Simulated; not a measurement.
# F6AuO2Cl, a composed functional: a self-consistent calculation at fixed positions

Program: an electronic-structure code (development build), plane waves with its own PAW datasets. The cell is a crystal's, with a point defect. It was generated, and needn't be a real material.

## Input

Lengths are in Å, energies in eV and positions fractional. Keys for the starting density, mixing and convergence are left out.

```yaml
crystal:
  lattice:
    - [5.239898, -0.019386, -0.014036]
    - [-1.125923, 5.17928, 0.015952]
    - [-0.068699, -1.068949, 5.183544]
  atoms:
    - { symbol: F, position: [0.3075, 0.952889, 0.201882] }
    - { symbol: F, position: [0.689574, 0.048154, 0.79924] }
    - { symbol: Au, position: [0.001893, 0.00509, 0.001112] }
    - { symbol: F, position: [0.224704, 0.317663, 0.908756] }
    - { symbol: F, position: [0.771903, 0.681549, 0.091658] }
    - { symbol: O, position: [0.461803, 0.573974, 0.448185] }
    - { symbol: O, position: [0.531981, 0.428395, 0.54889] }
    - { symbol: F, position: [0.08158, 0.767609, 0.682433] }
    - { symbol: F, position: [0.91692, 0.239056, 0.320129] }
    - { symbol: Cl, position: [0.969681, 0.390376, 0.658204] }
kpoints:
  mp_grid: { grid: [4, 4, 4], shift: [0.5, 0.5, 0.5] }
magnetization:
  spin_polarized: false
scf:
  occupations: { method: fermi_dirac }
  lower_state_search: "off"
hamiltonian:
  pseudopotentials: { kind: paw }
  xc: { exchange: { rpw86: 0.35, rpbe: 0.65 }, correlation: lyp }
basis:
  ecutwfc: 420
```

## Result

- Free energy: -20262.3742 eV per cell, -2026.2374 eV per atom (its zero depends on the PAW datasets)
- Energy extrapolated to zero smearing: -20262.2434 eV per cell
- Valence electrons: 80
- k-points at the start of the run: 32
- Spin: not polarised

Electrons near each atom are the smooth valence density's integral over a sphere (radii in Å: F 0.96, Au 1.40, O 0.95, Cl 1.28). The spheres may overlap, only waves up to 11 Å⁻¹ are summed, and the values aren't ionic charges.

| Atom | Electrons |
|---|---|
| F 1 | 6.60 |
| F 2 | 6.61 |
| Au 3 | 18.14 |
| F 4 | 6.67 |
| F 5 | 6.60 |
| O 6 | 6.08 |
| O 7 | 6.10 |
| F 8 | 6.65 |
| F 9 | 6.70 |
| Cl 10 | 6.21 |

Long-wave Fourier components of the smooth valence density, as its integral over the cell times exp(-iG·r), in electrons:

| h k l | d, Å | Re | Im |
|---|---|---|---|
| 0 0 1 | 5.186 | 12.1 | 4.16 |
| 1 0 0 | 5.107 | 18.7 | 0.65 |
| 0 1 0 | 5.071 | 10.2 | -3.70 |
| 1 -1 0 | 4.082 | 15.1 | 2.41 |
| 0 1 -1 | 4.053 | 20.5 | 3.86 |
| 1 0 -1 | 3.751 | 15.9 | -3.82 |
| 1 0 1 | 3.537 | 14.9 | 2.93 |
| 1 -1 1 | 3.401 | 13.4 | -3.69 |
| 0 1 1 | 3.310 | 22.1 | -1.33 |
| 1 1 0 | 3.254 | 13.1 | -3.50 |
| 1 -1 -1 | 3.044 | 16.6 | 1.71 |
| 1 1 -1 | 2.988 | 11.8 | 2.49 |
| 0 0 2 | 2.593 | 4.39 | -2.35 |
| 1 1 1 | 2.571 | -23.5 | -0.90 |

This state isn't known to be the ground state.
